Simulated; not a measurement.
# PdTi, r2SCAN: a self-consistent calculation at fixed positions

Program: an electronic-structure code (development build), plane waves with its own PAW datasets. The cell is a known structure type with other elements put in, at an estimated volume. It was generated, and needn't be a real material.

## Input

Lengths are in Å, energies in eV and positions fractional. Keys for the starting density, mixing and convergence are left out.

```yaml
crystal:
  lattice:
    - [3.085388, 0.0, 0.0]
    - [0.0, 3.085388, 0.0]
    - [0.0, 0.0, 3.085388]
  atoms:
    - { symbol: Pd, position: [0.5, 0.5, 0.5] }
    - { symbol: Ti, position: [0.0, 0.0, 0.0] }
kpoints:
  mp_grid: { grid: [6, 6, 6], shift: [0.0, 0.0, 0.0] }
magnetization:
  spin_polarized: false
scf:
  occupations: { method: tetrahedron }
  lower_state_search: "off"
hamiltonian:
  pseudopotentials: { kind: paw }
  xc: r2scan
basis:
  ecutwfc: 500
```

## Result

- Free energy: -9490.9890 eV per cell, -4745.4945 eV per atom (its zero depends on the PAW datasets)
- Valence electrons: 30
- k-points at the start of the run: 20
- Spin: not polarised

Electrons near each atom are the smooth valence density's integral over a sphere (radii in Å: Pd 1.40, Ti 1.40). The spheres may overlap, only waves up to 11 Å⁻¹ are summed, and the values aren't ionic charges.

| Atom | Electrons |
|---|---|
| Pd 1 | 17.63 |
| Ti 2 | 11.02 |

Long-wave Fourier components of the smooth valence density, as its integral over the cell times exp(-iG·r), in electrons:

| h k l | d, Å | Re | Im |
|---|---|---|---|
| 0 0 1 | 3.085 | -4.51 | 0.00 |
| 0 1 0 | 3.085 | -4.51 | 0.00 |
| 1 0 0 | 3.085 | -4.51 | 0.00 |
| 0 1 1 | 2.182 | 13.6 | 0.00 |
| 0 1 -1 | 2.182 | 13.6 | 0.00 |
| 1 0 1 | 2.182 | 13.6 | 0.00 |
| 1 0 -1 | 2.182 | 13.6 | 0.00 |
| 1 1 0 | 2.182 | 13.6 | 0.00 |
| 1 -1 0 | 2.182 | 13.6 | 0.00 |
| 1 1 1 | 1.781 | -1.92 | 0.00 |
| 1 1 -1 | 1.781 | -1.92 | 0.00 |
| 1 -1 1 | 1.781 | -1.92 | 0.00 |
| 1 -1 -1 | 1.781 | -1.92 | 0.00 |
| 0 0 2 | 1.543 | 7.67 | 0.00 |

This state isn't known to be the ground state.
